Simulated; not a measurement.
# Ba2Ge2Ag4Se8, PBE: a self-consistent calculation at fixed positions

Program: an electronic-structure code (development build), plane waves with its own PAW datasets. The cell is a slab in vacuum. It was generated, and needn't be a real material.

## Input

Lengths are in Å, energies in eV and positions fractional. Keys for the starting density, mixing and convergence are left out.

```yaml
crystal:
  lattice:
    - [6.343804, 0.0, 0.0]
    - [-1.108856, -6.363187, 0.0]
    - [0.0, 0.0, 20.052997]
  atoms:
    - { symbol: Ba, position: [0.379772, 0.60378, 0.195086] }
    - { symbol: Ba, position: [0.875017, 0.156449, 0.448905] }
    - { symbol: Ge, position: [0.843919, 0.108872, 0.190625] }
    - { symbol: Ge, position: [0.401542, 0.612258, 0.444054] }
    - { symbol: Ag, position: [0.850932, 0.561662, 0.068505] }
    - { symbol: Ag, position: [0.304173, 0.032809, 0.323855] }
    - { symbol: Ag, position: [0.439597, 0.143967, 0.060407] }
    - { symbol: Ag, position: [0.927314, 0.641348, 0.327175] }
    - { symbol: Se, position: [0.205945, 0.429404, 0.044731] }
    - { symbol: Se, position: [0.715194, 0.926276, 0.289228] }
    - { symbol: Se, position: [0.25798, 0.077417, 0.219726] }
    - { symbol: Se, position: [0.717122, 0.610125, 0.448843] }
    - { symbol: Se, position: [0.817874, 0.464573, 0.18914] }
    - { symbol: Se, position: [0.316787, 0.994159, 0.452726] }
    - { symbol: Se, position: [0.692306, 0.963967, 0.098248] }
    - { symbol: Se, position: [0.181169, 0.458213, 0.349009] }
kpoints:
  mp_grid: { grid: [3, 3, 1], shift: [0.5, 0.0, 0.0] }
magnetization:
  spin_polarized: false
scf:
  occupations: { method: fermi_dirac }
  lower_state_search: "off"
hamiltonian:
  pseudopotentials: { kind: paw }
  xc: pbe
basis:
  ecutwfc: 420
```

## Result

- Free energy: -94608.5601 eV per cell, -5913.0350 eV per atom (its zero depends on the PAW datasets)
- Energy extrapolated to zero smearing: -94608.4433 eV per cell
- Valence electrons: 252
- k-points at the start of the run: 5
- Spin: not polarised

Electrons near each atom are the smooth valence density's integral over a sphere (radii in Å: Ba 1.40, Ge 1.40, Ag 1.40, Se 1.40). The spheres may overlap, only waves up to 11 Å⁻¹ are summed, and the values aren't ionic charges.

| Atom | Electrons |
|---|---|
| Ba 1 | 7.35 |
| Ba 2 | 7.32 |
| Ge 3 | 13.12 |
| Ge 4 | 13.26 |
| Ag 5 | 17.95 |
| Ag 6 | 18.34 |
| Ag 7 | 18.11 |
| Ag 8 | 18.26 |
| Se 9 | 14.91 |
| Se 10 | 15.07 |
| Se 11 | 15.30 |
| Se 12 | 15.40 |
| Se 13 | 15.12 |
| Se 14 | 14.99 |
| Se 15 | 15.30 |
| Se 16 | 15.29 |

Long-wave Fourier components of the smooth valence density, as its integral over the cell times exp(-iG·r), in electrons:

| h k l | d, Å | Re | Im |
|---|---|---|---|
| 0 0 1 | 20.053 | -2.59 | -160 |
| 0 0 2 | 10.027 | 3.80 | 3.21 |
| 0 0 3 | 6.684 | 8.32 | -58.8 |
| 0 1 0 | 6.363 | 0.99 | 0.93 |
| 1 0 0 | 6.250 | -1.49 | 1.93 |
| 0 1 1 | 6.065 | -1.84 | -39.1 |
| 0 1 -1 | 6.065 | -3.43 | -18.8 |
| 1 0 1 | 5.967 | 8.12 | 8.95 |
| 1 0 -1 | 5.967 | -2.36 | 26.0 |
| 0 1 2 | 5.373 | -51.0 | -3.52 |
| 0 1 -2 | 5.373 | 1.50 | 5.36 |
| 1 0 2 | 5.304 | 8.22 | -2.87 |
| 1 0 -2 | 5.304 | -53.9 | -11.2 |
| 0 0 4 | 5.013 | 5.35 | -18.2 |

This state isn't known to be the ground state.
